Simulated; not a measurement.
# O6NdTaBa2, a composed functional: a self-consistent calculation at fixed positions

Program: an electronic-structure code (development build), plane waves with its own PAW datasets. The cell is a known structure type with other elements put in, at an estimated volume. It was generated, and needn't be a real material.

## Input

Lengths are in Å, energies in eV and positions fractional. Keys for the starting density, mixing and convergence are left out.

```yaml
crystal:
  lattice:
    - [3.078866, 3.071895, 4.338959]
    - [3.078866, -3.071895, 4.338959]
    - [3.099171, 3.071895, -4.338959]
  atoms:
    - { symbol: O, position: [0.292, 0.953, 0.193] }
    - { symbol: O, position: [0.24, 0.515, 0.807] }
    - { symbol: O, position: [0.708, 0.047, 0.807] }
    - { symbol: O, position: [0.76, 0.485, 0.193] }
    - { symbol: Nd, position: [0.0, 0.5, 0.5] }
    - { symbol: O, position: [0.276, 0.547, 0.271] }
    - { symbol: O, position: [0.724, 0.453, 0.729] }
    - { symbol: Ta, position: [0.5, 0.5, 0.0] }
    - { symbol: Ba, position: [0.7509, 0.9981, 0.2472] }
    - { symbol: Ba, position: [0.2491, 0.0019, 0.7528] }
kpoints:
  mp_grid: { grid: [4, 4, 4], shift: [0.0, 0.0, 0.0] }
magnetization:
  spin_polarized: false
scf:
  occupations: { method: fermi_dirac, width: 0.0268 }
  lower_state_search: "off"
hamiltonian:
  pseudopotentials: { kind: paw }
  xc:
    exchange: { pbe: { weight: 1.0, kappa: 0.652, mu: 0.191 } }
    correlation: pbe
basis:
  ecutwfc: 420
```

## Result

- Free energy: -32421.0712 eV per cell, -3242.1071 eV per atom (its zero depends on the PAW datasets)
- Energy extrapolated to zero smearing: -32421.0243 eV per cell
- Valence electrons: 83
- k-points at the start of the run: 24
- Spin: not polarised

Electrons near each atom are the smooth valence density's integral over a sphere (radii in Å: O 0.95, Nd 1.40, Ta 1.40, Ba 1.40). The spheres may overlap, only waves up to 11 Å⁻¹ are summed, and the values aren't ionic charges.

| Atom | Electrons |
|---|---|
| O 1 | 5.69 |
| O 2 | 5.69 |
| O 3 | 5.69 |
| O 4 | 5.69 |
| Nd 5 | 11.58 |
| O 6 | 5.69 |
| O 7 | 5.69 |
| Ta 8 | 12.01 |
| Ba 9 | 7.33 |
| Ba 10 | 7.33 |

Long-wave Fourier components of the smooth valence density, as its integral over the cell times exp(-iG·r), in electrons:

| h k l | d, Å | Re | Im |
|---|---|---|---|
| 0 0 1 | 5.038 | 6.02 | 0.00 |
| 1 1 0 | 5.027 | 4.99 | 0.00 |
| 1 0 0 | 5.014 | -3.36 | 0.00 |
| 0 1 -1 | 5.014 | -3.36 | 0.00 |
| 1 0 1 | 4.356 | -17.5 | 0.00 |
| 0 1 0 | 4.356 | -17.5 | 0.00 |
| 1 1 -1 | 4.339 | 17.0 | 0.00 |
| 1 1 1 | 3.089 | 11.1 | 0.00 |
| 1 0 -1 | 3.077 | -12.2 | 0.00 |
| 0 1 -2 | 3.077 | -12.2 | 0.00 |
| 1 -1 1 | 3.072 | 11.6 | 0.00 |
| 2 1 0 | 3.072 | -12.7 | 0.00 |
| 1 2 -1 | 3.072 | -12.7 | 0.00 |
| 0 1 1 | 2.632 | 5.05 | 0.00 |

This state isn't known to be the ground state.
